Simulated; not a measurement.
# Zn12F23, PBE: a self-consistent calculation at fixed positions

Program: an electronic-structure code (development build), plane waves with its own PAW datasets. The cell is a crystal's, with a point defect. It was generated, and needn't be a real material.

## Input

Lengths are in Å, energies in eV and positions fractional. Keys for the starting density, mixing and convergence are left out.

```yaml
crystal:
  lattice:
    - [4.70782053, 4.70782053, 0.0]
    - [-4.70782053, 4.70782053, 0.0]
    - [0.0, 0.0, 9.32148464]
  atoms:
    - { symbol: Zn, position: [0.0, 0.009910098, 0.008426954], spin: 0.3333 }
    - { symbol: Zn, position: [0.0, 0.0, 0.333333333] }
    - { symbol: Zn, position: [0.0, 0.009910098, 0.658239712], spin: 0.3333 }
    - { symbol: Zn, position: [0.5, 0.5, 0.0] }
    - { symbol: Zn, position: [0.5, 0.5, 0.333333333] }
    - { symbol: Zn, position: [0.5, 0.5, 0.666666667] }
    - { symbol: Zn, position: [0.5, 0.0, 0.166666667] }
    - { symbol: Zn, position: [0.5, 0.0, 0.5] }
    - { symbol: Zn, position: [0.5, 0.0, 0.833333333] }
    - { symbol: Zn, position: [0.0, 0.5, 0.166666667] }
    - { symbol: Zn, position: [0.0, 0.5, 0.5] }
    - { symbol: Zn, position: [0.0, 0.484591859, 0.833333333], spin: 0.3333 }
    - { symbol: F, position: [0.304, 0.0, 0.0] }
    - { symbol: F, position: [0.304, 0.0, 0.333333333] }
    - { symbol: F, position: [0.304, 0.0, 0.666666667] }
    - { symbol: F, position: [0.804, 0.5, 0.0] }
    - { symbol: F, position: [0.804, 0.5, 0.333333333] }
    - { symbol: F, position: [0.804, 0.5, 0.666666667] }
    - { symbol: F, position: [0.696, 0.0, 0.0] }
    - { symbol: F, position: [0.696, 0.0, 0.333333333] }
    - { symbol: F, position: [0.696, 0.0, 0.666666667] }
    - { symbol: F, position: [0.196, 0.5, 0.0] }
    - { symbol: F, position: [0.196, 0.5, 0.333333333] }
    - { symbol: F, position: [0.196, 0.5, 0.666666667] }
    - { symbol: F, position: [0.5, 0.696, 0.166666667] }
    - { symbol: F, position: [0.5, 0.696, 0.5] }
    - { symbol: F, position: [0.5, 0.696, 0.833333333] }
    - { symbol: F, position: [0.0, 0.196, 0.166666667] }
    - { symbol: F, position: [0.0, 0.196, 0.5] }
    - { symbol: F, position: [0.0, 0.196, 0.833333333] }
    - { symbol: F, position: [0.5, 0.304, 0.166666667] }
    - { symbol: F, position: [0.5, 0.304, 0.5] }
    - { symbol: F, position: [0.5, 0.304, 0.833333333] }
    - { symbol: F, position: [0.0, 0.804, 0.166666667] }
    - { symbol: F, position: [0.0, 0.804, 0.5] }
kpoints:
  mp_grid: { grid: [3, 3, 2], shift: [0.0, 0.0, 0.5] }
magnetization:
  spin_polarized: true
scf:
  occupations: { method: fermi_dirac, width: 0.0842 }
hamiltonian:
  pseudopotentials: { kind: paw }
  xc: pbe
basis:
  ecutwfc: 420
```

## Result

- Free energy: -58433.7634 eV per cell, -1669.5361 eV per atom (its zero depends on the PAW datasets)
- Energy extrapolated to zero smearing: -58433.7368 eV per cell
- Valence electrons: 305
- k-points at the start of the run: 4
- Spin: collinear, with every site's spin moment under 0.01 μB

Electrons near each atom are the smooth valence density's integral over a sphere (radii in Å: Zn 1.40, F 0.96). The spheres may overlap, only waves up to 11 Å⁻¹ are summed, and the values aren't ionic charges.

| Atom | Electrons |
|---|---|
| Zn 1 | 11.60 |
| Zn 2 | 11.64 |
| Zn 3 | 11.60 |
| Zn 4 | 11.65 |
| Zn 5 | 11.64 |
| Zn 6 | 11.65 |
| Zn 7 | 11.65 |
| Zn 8 | 11.65 |
| Zn 9 | 11.65 |
| Zn 10 | 11.64 |
| Zn 11 | 11.64 |
| Zn 12 | 11.59 |
| F 13 | 6.74 |
| F 14 | 6.74 |
| F 15 | 6.74 |
| F 16 | 6.74 |
| F 17 | 6.74 |
| F 18 | 6.74 |
| F 19 | 6.74 |
| F 20 | 6.74 |
| F 21 | 6.74 |
| F 22 | 6.74 |
| F 23 | 6.74 |
| F 24 | 6.74 |
| F 25 | 6.74 |
| F 26 | 6.74 |
| F 27 | 6.75 |
| F 28 | 6.76 |
| F 29 | 6.76 |
| F 30 | 6.74 |
| F 31 | 6.74 |
| F 32 | 6.74 |
| F 33 | 6.74 |
| F 34 | 6.74 |
| F 35 | 6.74 |

Long-wave Fourier components of the smooth valence density, as its integral over the cell times exp(-iG·r), in electrons:

| h k l | d, Å | Re | Im |
|---|---|---|---|
| 0 0 1 | 9.322 | -3.96 | -6.86 |
| 1 0 0 | 6.658 | -6.77 | 0.00 |
| 0 1 0 | 6.658 | -2.23 | -8.67 |
| 0 1 1 | 5.418 | 5.16 | -6.56 |
| 0 1 -1 | 5.418 | -8.26 | -1.19 |
| 1 0 1 | 5.418 | -3.75 | -6.50 |
| 1 0 -1 | 5.418 | -3.75 | 6.50 |
| 1 -1 0 | 4.708 | -2.11 | 8.18 |
| 1 1 0 | 4.708 | -2.11 | -8.18 |
| 0 0 2 | 4.661 | 4.06 | -7.03 |
| 1 -1 1 | 4.202 | -7.81 | 1.13 |
| 1 -1 -1 | 4.202 | 4.89 | 6.19 |
| 1 1 1 | 4.202 | 4.89 | -6.19 |
| 1 1 -1 | 4.202 | -7.81 | -1.13 |

This state isn't known to be the ground state.
